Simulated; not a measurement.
# O7I4Se, a composed functional: a self-consistent calculation at fixed positions

Program: an electronic-structure code (development build), plane waves with its own PAW datasets. The cell is a known structure type with other elements put in, at an estimated volume. It was generated, and needn't be a real material.

## Input

Lengths are in Å, energies in eV and positions fractional. Keys for the starting density, mixing and convergence are left out.

```yaml
crystal:
  lattice:
    - [0.0, 4.84283, 4.84283]
    - [4.84283, 0.0, 4.84283]
    - [4.84283, 4.84283, 0.0]
  atoms:
    - { symbol: O, position: [0.75, 0.75, 0.75] }
    - { symbol: O, position: [0.7468, 0.2532, 0.2532] }
    - { symbol: O, position: [0.7468, 0.2532, 0.7468] }
    - { symbol: O, position: [0.2532, 0.7468, 0.7468] }
    - { symbol: O, position: [0.2532, 0.7468, 0.2532] }
    - { symbol: O, position: [0.7468, 0.7468, 0.2532] }
    - { symbol: O, position: [0.2532, 0.2532, 0.7468] }
    - { symbol: I, position: [0.627, 0.627, 0.627] }
    - { symbol: I, position: [0.119, 0.627, 0.627] }
    - { symbol: I, position: [0.627, 0.627, 0.119] }
    - { symbol: I, position: [0.627, 0.119, 0.627] }
    - { symbol: Se, position: [0.0, 0.0, 0.0] }
kpoints:
  mp_grid: { grid: [3, 3, 3], shift: [0.0, 0.0, 0.0] }
magnetization:
  spin_polarized: false
scf:
  occupations: { method: fermi_dirac, width: 0.0999 }
  lower_state_search: "off"
hamiltonian:
  pseudopotentials: { kind: paw }
  xc: { exchange: r2scan, correlation: pbe }
basis:
  ecutwfc: 500
```

## Result

- Free energy: -39534.0007 eV per cell, -3294.5001 eV per atom (its zero depends on the PAW datasets)
- Energy extrapolated to zero smearing: -39533.8605 eV per cell
- Valence electrons: 126
- k-points at the start of the run: 4
- Spin: not polarised

Electrons near each atom are the smooth valence density's integral over a sphere (radii in Å: O 0.95, I 1.40, Se 1.40). The spheres may overlap, only waves up to 11 Å⁻¹ are summed, and the values aren't ionic charges.

| Atom | Electrons |
|---|---|
| O 1 | 5.93 |
| O 2 | 5.59 |
| O 3 | 5.59 |
| O 4 | 5.59 |
| O 5 | 5.59 |
| O 6 | 5.59 |
| O 7 | 5.59 |
| I 8 | 15.21 |
| I 9 | 15.21 |
| I 10 | 15.21 |
| I 11 | 15.21 |
| Se 12 | 14.52 |

Long-wave Fourier components of the smooth valence density, as its integral over the cell times exp(-iG·r), in electrons:

| h k l | d, Å | Re | Im |
|---|---|---|---|
| 0 0 1 | 5.592 | -5.76 | 26.1 |
| 0 1 0 | 5.592 | -5.76 | 26.1 |
| 1 0 0 | 5.592 | -5.76 | 26.1 |
| 1 1 1 | 5.592 | -5.76 | -26.1 |
| 0 1 1 | 4.843 | 17.5 | 0.00 |
| 1 0 1 | 4.843 | 17.5 | 0.00 |
| 1 1 0 | 4.843 | 17.5 | 0.00 |
| 1 2 1 | 3.424 | 6.87 | 0.00 |
| 2 1 1 | 3.424 | 6.87 | 0.00 |
| 0 1 -1 | 3.424 | 6.87 | 0.00 |
| 1 0 -1 | 3.424 | 6.87 | 0.00 |
| 1 1 2 | 3.424 | 6.87 | 0.00 |
| 1 -1 0 | 3.424 | 6.87 | 0.00 |
| 0 1 2 | 2.920 | 24.6 | 9.09 |

This state isn't known to be the ground state.
